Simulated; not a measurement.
# Sn2N4S4C4, PBE: a self-consistent calculation at fixed positions

Program: an electronic-structure code (development build), plane waves with its own PAW datasets. The cell is disordered. It was generated, and needn't be a real material.

## Input

Lengths are in Å, energies in eV and positions fractional. Keys for the starting density, mixing and convergence are left out.

```yaml
crystal:
  lattice:
    - [7.460615, -0.248321, -0.395521]
    - [0.483258, 6.577828, 1.547682]
    - [0.017713, -0.597389, 5.612702]
  atoms:
    - { symbol: Sn, position: [0.174973, 0.507661, 0.906493] }
    - { symbol: Sn, position: [0.61204, 0.07888, 0.307829] }
    - { symbol: "N", position: [0.222002, 0.072778, 0.247467] }
    - { symbol: "N", position: [0.048565, 0.967674, 0.912938] }
    - { symbol: "N", position: [0.574304, 0.421562, 0.553245] }
    - { symbol: "N", position: [0.921972, 0.232964, 0.092644] }
    - { symbol: S, position: [0.806911, 0.733177, 0.742981] }
    - { symbol: S, position: [0.388127, 0.753483, 0.53646] }
    - { symbol: C, position: [0.62546, 0.476166, 0.033632] }
    - { symbol: C, position: [0.819446, 0.660206, 0.287775] }
    - { symbol: C, position: [0.24281, 0.433426, 0.412918] }
    - { symbol: C, position: [0.703086, 0.099018, 0.815424] }
    - { symbol: S, position: [0.339605, 0.122288, 0.724973] }
    - { symbol: S, position: [0.923978, 0.310182, 0.540595] }
kpoints:
  mp_grid: { grid: [3, 3, 3], shift: [0.5, 0.0, 0.0] }
magnetization:
  spin_polarized: false
scf:
  occupations: { method: fermi_dirac }
  lower_state_search: "off"
hamiltonian:
  pseudopotentials: { kind: paw }
  xc: pbe
basis:
  ecutwfc: 420
```

## Result

- Free energy: -18152.4238 eV per cell, -1296.6017 eV per atom (its zero depends on the PAW datasets)
- Energy extrapolated to zero smearing: -18152.2370 eV per cell
- Valence electrons: 88
- k-points at the start of the run: 14
- Spin: not polarised

Electrons near each atom are the smooth valence density's integral over a sphere (radii in Å: Sn 1.40, N 1.02, S 1.32, C 1.06). The spheres may overlap, only waves up to 11 Å⁻¹ are summed, and the values aren't ionic charges.

| Atom | Electrons |
|---|---|
| Sn 1 | 11.82 |
| Sn 2 | 11.83 |
| N 3 | 4.10 |
| N 4 | 4.09 |
| N 5 | 4.14 |
| N 6 | 4.14 |
| S 7 | 4.81 |
| S 8 | 4.86 |
| C 9 | 2.89 |
| C 10 | 2.88 |
| C 11 | 2.95 |
| C 12 | 2.93 |
| S 13 | 4.81 |
| S 14 | 4.80 |

Long-wave Fourier components of the smooth valence density, as its integral over the cell times exp(-iG·r), in electrons:

| h k l | d, Å | Re | Im |
|---|---|---|---|
| 1 0 0 | 7.463 | -0.79 | 0.41 |
| 0 1 0 | 6.718 | -0.72 | -12.2 |
| 0 0 1 | 5.593 | -0.22 | 1.35 |
| 1 1 0 | 5.077 | -4.98 | 8.06 |
| 1 -1 0 | 4.913 | -8.10 | 6.18 |
| 0 1 1 | 4.593 | -9.76 | -9.11 |
| 1 0 -1 | 4.587 | 6.58 | -11.2 |
| 1 0 1 | 4.373 | 20.5 | 0.85 |
| 0 1 -1 | 4.055 | 3.59 | 9.65 |
| 1 -1 -1 | 3.944 | 4.13 | -2.38 |
| 1 1 1 | 3.880 | -0.41 | 6.11 |
| 2 0 0 | 3.732 | -8.05 | -11.2 |
| 1 1 -1 | 3.649 | 3.59 | 2.71 |
| 1 -1 1 | 3.482 | 1.59 | 8.43 |

This state isn't known to be the ground state.
